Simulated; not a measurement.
# Gd6N2In2, r2SCAN: a self-consistent calculation at fixed positions

Program: an electronic-structure code (development build), plane waves with its own PAW datasets. The cell is strained, with displaced atoms. It was generated, and needn't be a real material.

## Input

Lengths are in Å, energies in eV and positions fractional. Keys for the starting density, mixing and convergence are left out.

```yaml
crystal:
  lattice:
    - [4.929237, -0.032194, -4.907556]
    - [-0.033564, 4.977289, -0.001371]
    - [4.919994, -0.034935, 4.898313]
  atoms:
    - { symbol: Gd, position: [0.250652, 0.465377, 0.262499] }
    - { symbol: Gd, position: [0.730208, 0.492886, 0.756503] }
    - { symbol: Gd, position: [0.226228, 0.494366, 0.771122] }
    - { symbol: Gd, position: [0.759067, 0.500351, 0.25881] }
    - { symbol: Gd, position: [0.002542, 0.99386, 0.482342] }
    - { symbol: Gd, position: [0.478059, 0.021563, 0.985186] }
    - { symbol: "N", position: [0.002437, 0.508865, 0.466901] }
    - { symbol: "N", position: [0.513256, 0.489433, 0.032867] }
    - { symbol: In, position: [0.014965, 0.977436, 0.989575] }
    - { symbol: In, position: [0.467512, 0.982251, 0.521427] }
kpoints:
  mp_grid: { grid: [3, 4, 3], shift: [0.5, 0.0, 0.0] }
magnetization:
  spin_polarized: false
scf:
  occupations: { method: fermi_dirac }
  lower_state_search: standard
hamiltonian:
  pseudopotentials: { kind: paw }
  xc: r2scan
basis:
  ecutwfc: 500
```

## Result

- Free energy: -68032.1922 eV per cell, -6803.2192 eV per atom (its zero depends on the PAW datasets)
- Energy extrapolated to zero smearing: -68031.7299 eV per cell
- Valence electrons: 144
- k-points at the start of the run: 19
- Spin: not polarised

Electrons near each atom are the smooth valence density's integral over a sphere (radii in Å: Gd 1.40, N 1.02, In 1.40). The spheres may overlap, only waves up to 11 Å⁻¹ are summed, and the values aren't ionic charges.

| Atom | Electrons |
|---|---|
| Gd 1 | 15.96 |
| Gd 2 | 15.85 |
| Gd 3 | 15.86 |
| Gd 4 | 15.96 |
| Gd 5 | 15.88 |
| Gd 6 | 15.89 |
| N 7 | 4.90 |
| N 8 | 4.85 |
| In 9 | 11.57 |
| In 10 | 11.54 |

Long-wave Fourier components of the smooth valence density, as its integral over the cell times exp(-iG·r), in electrons:

| h k l | d, Å | Re | Im |
|---|---|---|---|
| 1 0 0 | 6.955 | 1.58 | -5.58 |
| 0 0 1 | 6.942 | 0.75 | -0.02 |
| 0 1 0 | 4.977 | -16.5 | -2.98 |
| 1 0 1 | 4.924 | -15.8 | -5.14 |
| 1 0 -1 | 4.903 | -16.6 | 2.95 |
| 1 -1 0 | 4.065 | 1.93 | -8.52 |
| 0 1 -1 | 4.064 | 1.17 | -5.59 |
| 1 1 0 | 4.030 | -3.26 | -2.29 |
| 0 1 1 | 4.026 | -2.34 | 0.87 |
| 1 -1 1 | 3.524 | 1.30 | -8.68 |
| 1 1 -1 | 3.494 | 0.67 | 3.11 |
| 1 -1 -1 | 3.492 | 0.99 | 1.86 |
| 2 0 0 | 3.478 | 1.03 | -1.10 |
| 1 1 1 | 3.477 | 1.15 | 3.32 |

This state isn't known to be the ground state.
